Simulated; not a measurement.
# Hg2I4, LDA: a self-consistent calculation at fixed positions

Program: an electronic-structure code (development build), plane waves with its own PAW datasets. The cell matches entry 1535615 of the Crystallography Open Database, at 1.011 times its volume per atom.

## Input

Lengths are in Å, energies in eV and positions fractional. Keys for the starting density, mixing and convergence are left out.

```yaml
crystal:
  lattice:
    - [2.3752242, 3.71733425, 0.0]
    - [2.3752242, -3.71733425, 0.0]
    - [0.0, 0.0, -13.99262759]
  atoms:
    - { symbol: Hg, position: [0.6586, 0.3414, 0.0039] }
    - { symbol: Hg, position: [0.3414, 0.6586, 0.5039] }
    - { symbol: I, position: [0.9106, 0.0894, 0.1368] }
    - { symbol: I, position: [0.0894, 0.9106, 0.6368] }
    - { symbol: I, position: [0.4069, 0.5931, 0.8711] }
    - { symbol: I, position: [0.5931, 0.4069, 0.3711] }
kpoints:
  mp_grid: { grid: [5, 5, 2], shift: [0.0, 0.0, 0.5] }
magnetization:
  spin_polarized: false
scf:
  occupations: { method: methfessel_paxton, width: 0.0196 }
hamiltonian:
  pseudopotentials: { kind: paw }
  xc: lda
basis:
  ecutwfc: 420
```

## Result

- Free energy: -56469.5063 eV per cell, -9411.5844 eV per atom (its zero depends on the PAW datasets)
- Energy extrapolated to zero smearing: -56469.5063 eV per cell
- Valence electrons: 108
- k-points at the start of the run: 9
- Spin: not polarised

Electrons near each atom are the smooth valence density's integral over a sphere (radii in Å: Hg 1.40, I 1.40). The spheres may overlap, only waves up to 11 Å⁻¹ are summed, and the values aren't ionic charges.

| Atom | Electrons |
|---|---|
| Hg 1 | 18.54 |
| Hg 2 | 18.54 |
| I 3 | 15.06 |
| I 4 | 15.06 |
| I 5 | 15.06 |
| I 6 | 15.06 |

Long-wave Fourier components of the smooth valence density, as its integral over the cell times exp(-iG·r), in electrons:

| h k l | d, Å | Re | Im |
|---|---|---|---|
| 0 0 2 | 6.996 | 30.1 | -1.47 |
| 0 1 0 | 4.003 | -16.1 | 0.00 |
| 1 0 0 | 4.003 | -16.1 | 0.00 |
| 0 1 1 | 3.849 | -20.0 | -23.9 |
| 0 1 -1 | 3.849 | 20.0 | -23.9 |
| 1 0 1 | 3.849 | 20.0 | 23.9 |
| 1 0 -1 | 3.849 | -20.0 | 23.9 |
| 1 -1 0 | 3.717 | 7.71 | 0.00 |
| 1 -1 1 | 3.593 | -0.16 | 2.63 |
| 1 -1 -1 | 3.593 | 0.16 | 2.63 |
| 0 0 4 | 3.498 | -16.8 | 1.71 |
| 0 1 2 | 3.474 | -16.9 | -37.0 |
| 0 1 -2 | 3.474 | -16.9 | 37.0 |
| 1 0 2 | 3.474 | -16.9 | -37.0 |

This state isn't known to be the ground state.
